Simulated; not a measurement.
# Ce3Pd3Mg3, PBE: a self-consistent calculation at fixed positions

Program: an electronic-structure code (development build), plane waves with its own PAW datasets. The cell is disordered. It was generated, and needn't be a real material.

## Input

Lengths are in Å, energies in eV and positions fractional. Keys for the starting density, mixing and convergence are left out.

```yaml
crystal:
  lattice:
    - [4.955127, 0.462468, -0.052091]
    - [0.568522, 7.267235, 1.342558]
    - [0.211055, -1.469552, 5.897907]
  atoms:
    - { symbol: Ce, position: [0.732182, 0.590082, 0.501796] }
    - { symbol: Ce, position: [0.164345, 0.026526, 0.964478] }
    - { symbol: Ce, position: [0.596357, 0.313864, 0.86915] }
    - { symbol: Pd, position: [0.106813, 0.633582, 0.881104] }
    - { symbol: Mg, position: [0.604575, 0.225565, 0.353948] }
    - { symbol: Mg, position: [0.162605, 0.413691, 0.201665] }
    - { symbol: Mg, position: [0.080064, 0.224548, 0.541671] }
    - { symbol: Pd, position: [0.950062, 0.914063, 0.36708] }
    - { symbol: Pd, position: [0.473221, 0.958144, 0.554024] }
kpoints:
  mp_grid: { grid: [4, 3, 3], shift: [0.0, 0.0, 0.0] }
magnetization:
  spin_polarized: false
scf:
  occupations: { method: gaussian, width: 0.0154 }
  lower_state_search: "off"
hamiltonian:
  pseudopotentials: { kind: paw }
  xc: pbe
basis:
  ecutwfc: 420
```

## Result

- Free energy: -46414.9621 eV per cell, -5157.2180 eV per atom (its zero depends on the PAW datasets)
- Energy extrapolated to zero smearing: -46414.9607 eV per cell
- Valence electrons: 120
- k-points at the start of the run: 19
- Spin: not polarised

Electrons near each atom are the smooth valence density's integral over a sphere (radii in Å: Ce 1.40, Pd 1.40, Mg 1.40). The spheres may overlap, only waves up to 11 Å⁻¹ are summed, and the values aren't ionic charges.

| Atom | Electrons |
|---|---|
| Ce 1 | 9.42 |
| Ce 2 | 9.39 |
| Ce 3 | 9.46 |
| Pd 4 | 17.14 |
| Mg 5 | 9.34 |
| Mg 6 | 9.23 |
| Mg 7 | 9.34 |
| Pd 8 | 17.27 |
| Pd 9 | 17.37 |

Long-wave Fourier components of the smooth valence density, as its integral over the cell times exp(-iG·r), in electrons:

| h k l | d, Å | Re | Im |
|---|---|---|---|
| 0 1 0 | 7.297 | 11.7 | -3.31 |
| 0 0 1 | 6.071 | -19.5 | -0.06 |
| 1 0 0 | 4.908 | 13.1 | -7.76 |
| 0 1 -1 | 4.810 | -15.6 | 6.74 |
| 0 1 1 | 4.536 | -28.0 | -4.78 |
| 1 1 0 | 4.427 | -4.94 | 13.3 |
| 1 0 1 | 3.839 | 17.1 | -24.6 |
| 1 0 -1 | 3.795 | 3.86 | -10.2 |
| 1 -1 0 | 3.791 | -7.90 | -11.4 |
| 0 2 0 | 3.648 | 9.25 | 4.29 |
| 1 1 -1 | 3.621 | 1.24 | 18.4 |
| 1 1 1 | 3.534 | 20.6 | 10.1 |
| 1 -1 1 | 3.276 | -2.04 | -20.3 |
| 0 2 -1 | 3.213 | -20.0 | -8.59 |

This state isn't known to be the ground state.
